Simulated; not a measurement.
# Ni2F6Tl2, r2SCAN: a self-consistent calculation at fixed positions

Program: an electronic-structure code (development build), plane waves with its own PAW datasets. The cell is a known structure type with other elements put in, at an estimated volume. It was generated, and needn't be a real material.

## Input

Lengths are in Å, energies in eV and positions fractional. Keys for the starting density, mixing and convergence are left out.

```yaml
crystal:
  lattice:
    - [0.0, 3.94306527, 3.94306527]
    - [3.94306527, 0.0, 3.94306527]
    - [3.94306527, 3.94306527, 0.0]
  atoms:
    - { symbol: Ni, position: [0.0, 0.0, 0.0], spin: 2.0 }
    - { symbol: Ni, position: [0.5, 0.5, 0.5], spin: -2.0 }
    - { symbol: F, position: [0.75, 0.25, 0.25] }
    - { symbol: F, position: [0.25, 0.75, 0.75] }
    - { symbol: F, position: [0.25, 0.75, 0.25] }
    - { symbol: F, position: [0.75, 0.25, 0.75] }
    - { symbol: F, position: [0.25, 0.25, 0.75] }
    - { symbol: F, position: [0.75, 0.75, 0.25] }
    - { symbol: Tl, position: [0.25, 0.25, 0.25] }
    - { symbol: Tl, position: [0.75, 0.75, 0.75] }
kpoints:
  mp_grid: { grid: [4, 4, 4], shift: [0.0, 0.0, 0.0] }
magnetization:
  spin_polarized: true
scf:
  occupations: { method: fermi_dirac, width: 0.0597 }
hamiltonian:
  pseudopotentials: { kind: paw }
  xc: r2scan
basis:
  ecutwfc: 500
```

## Result

- Free energy: -39469.8573 eV per cell, -3946.9857 eV per atom (its zero depends on the PAW datasets)
- Energy extrapolated to zero smearing: -39469.8573 eV per cell
- Valence electrons: 104
- k-points at the start of the run: 8
- Spin: collinear
- Total spin moment of the cell: about 0.0 μB

Electrons near each atom are the smooth valence density's integral over a sphere (radii in Å: Ni 1.38, F 0.96, Tl 1.40). The spheres may overlap, only waves up to 11 Å⁻¹ are summed, and the values aren't ionic charges. The spin moments are the program's own, from other spheres that don't overlap.

| Atom | Electrons | Spin moment, μB |
|---|---|---|
| Ni 1 | 17.83 | 1.67 |
| Ni 2 | 17.83 | -1.67 |
| F 3 | 6.77 | 0.00 |
| F 4 | 6.77 | 0.00 |
| F 5 | 6.77 | 0.00 |
| F 6 | 6.77 | 0.00 |
| F 7 | 6.77 | 0.00 |
| F 8 | 6.77 | 0.00 |
| Tl 9 | 11.19 | 0.00 |
| Tl 10 | 11.19 | 0.00 |

Long-wave Fourier components of the smooth valence density, as its integral over the cell times exp(-iG·r), in electrons:

| h k l | d, Å | Re | Im |
|---|---|---|---|
| 0 1 1 | 3.943 | 24.4 | 0.00 |
| 1 0 1 | 3.943 | 24.4 | 0.00 |
| 1 1 0 | 3.943 | 24.4 | 0.00 |
| 0 1 -1 | 2.788 | 28.2 | 0.00 |
| 1 0 -1 | 2.788 | 28.2 | 0.00 |
| 1 1 2 | 2.788 | 28.2 | 0.00 |
| 1 2 1 | 2.788 | 28.2 | 0.00 |
| 1 -1 0 | 2.788 | 28.2 | 0.00 |
| 2 1 1 | 2.788 | 28.2 | 0.00 |
| 0 0 2 | 2.276 | -13.9 | 0.00 |
| 0 2 0 | 2.276 | -13.9 | 0.00 |
| 2 0 0 | 2.276 | -13.9 | 0.00 |
| 2 2 2 | 2.276 | -13.9 | 0.00 |
| 0 2 2 | 1.972 | 52.0 | 0.00 |

This state isn't known to be the ground state.
